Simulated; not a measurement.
# O2H2, r2SCAN: a self-consistent calculation at fixed positions

Program: an electronic-structure code (development build), plane waves with its own PAW datasets. The cell is a crystal's, with a point defect. It was generated, and needn't be a real material.

## Input

Lengths are in Å, energies in eV and positions fractional. Keys for the starting density, mixing and convergence are left out.

```yaml
crystal:
  lattice:
    - [1.716207, 3.037789, 0.004368]
    - [-1.811884, 3.093028, -0.018828]
    - [0.031685, -0.011404, 4.831192]
  atoms:
    - { symbol: O, position: [0.32384, 0.348408, 0.226291] }
    - { symbol: O, position: [0.667713, 0.665213, 0.772302] }
    - { symbol: H, position: [0.30905, 0.325692, 0.4267] }
    - { symbol: H, position: [0.649512, 0.670312, 0.578906] }
kpoints:
  mp_grid: { grid: [6, 6, 4], shift: [0.0, 0.5, 0.5] }
magnetization:
  spin_polarized: false
scf:
  occupations: { method: fermi_dirac }
  lower_state_search: "off"
hamiltonian:
  pseudopotentials: { kind: paw }
  xc: r2scan
basis:
  ecutwfc: 500
```

## Result

- Free energy: -1161.3546 eV per cell, -290.3386 eV per atom (its zero depends on the PAW datasets)
- Energy extrapolated to zero smearing: -1161.2396 eV per cell
- Valence electrons: 14
- k-points at the start of the run: 72
- Spin: not polarised

Electrons near each atom are the smooth valence density's integral over a sphere (radii in Å: O 0.95, H 0.66). The spheres may overlap, only waves up to 11 Å⁻¹ are summed, and the values aren't ionic charges.

| Atom | Electrons |
|---|---|
| O 1 | 5.47 |
| O 2 | 5.51 |
| H 3 | 1.04 |
| H 4 | 1.14 |

Long-wave Fourier components of the smooth valence density, as its integral over the cell times exp(-iG·r), in electrons:

| h k l | d, Å | Re | Im |
|---|---|---|---|
| 0 0 1 | 4.831 | 0.45 | 0.04 |
| 0 1 0 | 3.099 | -5.30 | 0.21 |
| 1 1 0 | 3.064 | -4.79 | -0.02 |
| 1 0 0 | 3.016 | -4.57 | -0.15 |
| 0 1 -1 | 2.625 | 6.66 | -0.25 |
| 1 1 -1 | 2.593 | -7.21 | 0.17 |
| 0 1 1 | 2.592 | -7.06 | 0.26 |
| 1 1 1 | 2.583 | 6.96 | 0.01 |
| 1 0 1 | 2.569 | -7.25 | -0.23 |
| 1 0 -1 | 2.548 | 6.91 | 0.24 |
| 0 0 2 | 2.415 | -6.51 | -0.07 |
| 0 1 -2 | 1.918 | 3.45 | -0.25 |
| 1 1 -2 | 1.901 | 1.48 | 0.04 |
| 1 0 2 | 1.894 | 1.45 | 0.08 |

This state isn't known to be the ground state.
